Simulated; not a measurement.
# V2Hg2Li2, PBE +U: a self-consistent calculation at fixed positions

Program: an electronic-structure code (development build), plane waves with its own PAW datasets. The cell is a known structure type with other elements put in, at an estimated volume. It was generated, and needn't be a real material.

## Input

Lengths are in Å, energies in eV and positions fractional. Keys for the starting density, mixing and convergence are left out.

```yaml
crystal:
  lattice:
    - [4.312761, 0.0, 0.0]
    - [-2.15638, 3.734964, 0.0]
    - [0.0, 0.0, 7.006816]
  atoms:
    - { symbol: V, position: [0.3333, 0.6667, 0.059], spin: 2.0 }
    - { symbol: V, position: [0.6666, 0.3333, 0.559], spin: 2.0 }
    - { symbol: Hg, position: [0.3333, 0.6667, 0.444] }
    - { symbol: Hg, position: [0.6666, 0.3333, 0.944] }
    - { symbol: Li, position: [0.0, 0.0, 0.247] }
    - { symbol: Li, position: [0.0, 0.0, 0.747] }
kpoints:
  mp_grid: { grid: [5, 5, 3], shift: [0.0, 0.0, 0.5] }
magnetization:
  spin_polarized: true
scf:
  occupations: { method: gaussian, width: 0.1367 }
hamiltonian:
  pseudopotentials: { kind: paw }
  xc: pbe
  hubbard:
    sites: [{ species: V, l: d, u_eff: 5.57 }]
    projectors: all-electron-ortho-atomic
basis:
  ecutwfc: 420
```

## Result

- Free energy: -33852.9247 eV per cell, -5642.1541 eV per atom (its zero depends on the PAW datasets)
- Energy extrapolated to zero smearing: -33852.9192 eV per cell
- Valence electrons: 72
- k-points at the start of the run: 38 (the crystal's symmetry wasn't imposed)
- Spin: collinear
- Total spin moment of the cell: about 7.4 μB

Electrons near each atom are the smooth valence density's integral over a sphere (radii in Å: V 1.40, Hg 1.40, Li 1.40). The spheres may overlap, only waves up to 11 Å⁻¹ are summed, and the values aren't ionic charges. The spin moments are the program's own, from other spheres that don't overlap.

| Atom | Electrons | Spin moment, μB |
|---|---|---|
| V 1 | 12.08 | 2.96 |
| V 2 | 12.08 | 2.96 |
| Hg 3 | 18.81 | 0.06 |
| Hg 4 | 18.81 | 0.05 |
| Li 5 | 2.73 | 0.05 |
| Li 6 | 2.72 | 0.06 |

Long-wave Fourier components of the smooth valence density, as its integral over the cell times exp(-iG·r), in electrons:

| h k l | d, Å | Re | Im |
|---|---|---|---|
| 0 0 1 | 7.007 | -0.01 | 0.02 |
| 0 1 0 | 3.735 | -19.9 | 0.01 |
| 1 0 0 | 3.735 | -20.0 | -0.06 |
| 1 -1 0 | 3.735 | -20.0 | 0.00 |
| 0 0 2 | 3.503 | 31.0 | 5.39 |
| 0 1 1 | 3.296 | 13.6 | -7.47 |
| 0 1 -1 | 3.296 | -13.6 | -7.39 |
| 1 0 1 | 3.296 | -13.6 | 7.41 |
| 1 0 -1 | 3.296 | 13.6 | 7.34 |
| 1 -1 1 | 3.296 | 13.6 | -7.47 |
| 1 -1 -1 | 3.296 | -13.6 | -7.39 |
| 0 1 2 | 2.555 | -17.0 | -2.07 |
| 0 1 -2 | 2.555 | -17.0 | 1.98 |
| 1 0 2 | 2.555 | -16.8 | -1.91 |

A later search on this cell and these settings reached a state 2.3 meV per atom lower, so the state above isn't the ground state.
